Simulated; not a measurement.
# Ge6Ta3, PBE: a self-consistent calculation at fixed positions

Program: an electronic-structure code (development build), plane waves with its own PAW datasets. The cell is strained, with displaced atoms. It was generated, and needn't be a real material.

## Input

Lengths are in Å, energies in eV and positions fractional. Keys for the starting density, mixing and convergence are left out.

```yaml
crystal:
  lattice:
    - [2.504691, 4.359445, -0.061088]
    - [-2.418246, 4.309536, -0.06351]
    - [0.003302, -0.098042, 6.713505]
  atoms:
    - { symbol: Ge, position: [0.172906, 0.147357, 0.490497] }
    - { symbol: Ge, position: [0.823453, 0.315199, 0.837846] }
    - { symbol: Ge, position: [0.681376, 0.159278, 0.176246] }
    - { symbol: Ge, position: [0.831149, 0.826593, 0.517812] }
    - { symbol: Ge, position: [0.171937, 0.664553, 0.836386] }
    - { symbol: Ge, position: [0.332269, 0.830068, 0.164653] }
    - { symbol: Ta, position: [0.492085, 0.492225, 0.5128] }
    - { symbol: Ta, position: [0.484822, 0.002342, 0.824485] }
    - { symbol: Ta, position: [0.997194, 0.504817, 0.161535] }
kpoints:
  mp_grid: { grid: [4, 4, 3], shift: [0.0, 0.5, 0.5] }
magnetization:
  spin_polarized: false
scf:
  occupations: { method: fermi_dirac, width: 0.0334 }
  lower_state_search: "off"
hamiltonian:
  pseudopotentials: { kind: paw }
  xc: pbe
basis:
  ecutwfc: 420
```

## Result

- Free energy: -55568.2155 eV per cell, -6174.2462 eV per atom (its zero depends on the PAW datasets)
- Energy extrapolated to zero smearing: -55568.2072 eV per cell
- Valence electrons: 123
- k-points at the start of the run: 24
- Spin: not polarised

Electrons near each atom are the smooth valence density's integral over a sphere (radii in Å: Ge 1.40, Ta 1.40). The spheres may overlap, only waves up to 11 Å⁻¹ are summed, and the values aren't ionic charges.

| Atom | Electrons |
|---|---|
| Ge 1 | 13.22 |
| Ge 2 | 13.24 |
| Ge 3 | 13.16 |
| Ge 4 | 13.24 |
| Ge 5 | 13.33 |
| Ge 6 | 13.22 |
| Ta 7 | 11.30 |
| Ta 8 | 11.29 |
| Ta 9 | 11.23 |

Long-wave Fourier components of the smooth valence density, as its integral over the cell times exp(-iG·r), in electrons:

| h k l | d, Å | Re | Im |
|---|---|---|---|
| 0 0 1 | 6.711 | -0.12 | 1.46 |
| 1 1 0 | 4.332 | 5.12 | 0.44 |
| 1 0 0 | 4.317 | 1.89 | -0.71 |
| 0 1 0 | 4.243 | 4.36 | 0.42 |
| 1 1 -1 | 3.689 | 7.99 | -1.04 |
| 1 0 -1 | 3.653 | -0.94 | -2.50 |
| 0 1 -1 | 3.612 | -3.07 | 4.36 |
| 1 0 1 | 3.609 | -1.26 | 2.64 |
| 1 1 1 | 3.593 | 4.89 | 0.10 |
| 0 1 1 | 3.562 | -4.56 | -4.54 |
| 0 0 2 | 3.356 | -0.65 | -1.96 |
| 1 1 -2 | 2.691 | -9.04 | -2.89 |
| 1 0 -2 | 2.667 | 1.71 | -6.54 |
| 0 1 -2 | 2.652 | -2.37 | 6.08 |

This state isn't known to be the ground state.
